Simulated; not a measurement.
# Th4S8, r2SCAN: a self-consistent calculation at fixed positions

Program: an electronic-structure code (development build), plane waves with its own PAW datasets. The cell matches entry 7222862 of the Crystallography Open Database, at 1.040 times its volume per atom.

## Input

Lengths are in Å, energies in eV and positions fractional. Keys for the starting density, mixing and convergence are left out.

```yaml
crystal:
  lattice:
    - [7.361463, 0.0, 0.0]
    - [0.0, 4.328544, 0.0]
    - [0.0, 0.0, 8.726985]
  atoms:
    - { symbol: Th, position: [0.24745, 0.25, 0.11982] }
    - { symbol: Th, position: [0.25255, 0.75, 0.61982] }
    - { symbol: Th, position: [0.74745, 0.25, 0.38018] }
    - { symbol: Th, position: [0.75255, 0.75, 0.88018] }
    - { symbol: S, position: [0.8597, 0.25, 0.0698] }
    - { symbol: S, position: [0.6403, 0.75, 0.5698] }
    - { symbol: S, position: [0.3597, 0.25, 0.4302] }
    - { symbol: S, position: [0.1403, 0.75, 0.9302] }
    - { symbol: S, position: [0.9703, 0.25, 0.6662] }
    - { symbol: S, position: [0.5297, 0.75, 0.1662] }
    - { symbol: S, position: [0.4703, 0.25, 0.8338] }
    - { symbol: S, position: [0.0297, 0.75, 0.3338] }
kpoints:
  mp_grid: { grid: [3, 4, 2], shift: [0.0, 0.0, 0.5] }
magnetization:
  spin_polarized: false
scf:
  occupations: { method: gaussian, width: 0.2765 }
  lower_state_search: "off"
hamiltonian:
  pseudopotentials: { kind: paw }
  xc: r2scan
basis:
  ecutwfc: 500
```

## Result

- Free energy: -60252.3031 eV per cell, -5021.0253 eV per atom (its zero depends on the PAW datasets)
- Energy extrapolated to zero smearing: -60252.3031 eV per cell
- Valence electrons: 96
- k-points at the start of the run: 6
- Spin: not polarised

Electrons near each atom are the smooth valence density's integral over a sphere (radii in Å: Th 1.40, S 1.32). The spheres may overlap, only waves up to 11 Å⁻¹ are summed, and the values aren't ionic charges.

| Atom | Electrons |
|---|---|
| Th 1 | 8.41 |
| Th 2 | 8.41 |
| Th 3 | 8.41 |
| Th 4 | 8.41 |
| S 5 | 5.52 |
| S 6 | 5.52 |
| S 7 | 5.52 |
| S 8 | 5.52 |
| S 9 | 5.36 |
| S 10 | 5.36 |
| S 11 | 5.36 |
| S 12 | 5.36 |

Long-wave Fourier components of the smooth valence density, as its integral over the cell times exp(-iG·r), in electrons:

| h k l | d, Å | Re | Im |
|---|---|---|---|
| 1 0 1 | 5.627 | 1.99 | 0.00 |
| 1 0 -1 | 5.627 | 1.99 | 0.00 |
| 0 0 2 | 4.364 | 4.33 | 0.00 |
| 0 1 1 | 3.878 | -8.97 | 0.00 |
| 0 1 -1 | 3.878 | 8.97 | 0.00 |
| 1 0 2 | 3.754 | -10.8 | 0.00 |
| 1 0 -2 | 3.754 | 10.8 | 0.00 |
| 2 0 0 | 3.681 | -10.8 | 0.00 |
| 1 1 1 | 3.431 | -6.03 | 0.00 |
| 1 1 -1 | 3.431 | -6.03 | 0.00 |
| 1 -1 1 | 3.431 | 6.03 | 0.00 |
| 1 -1 -1 | 3.431 | 6.03 | 0.00 |
| 2 0 1 | 3.391 | 1.03 | 0.00 |
| 2 0 -1 | 3.391 | -1.03 | 0.00 |

This state isn't known to be the ground state.
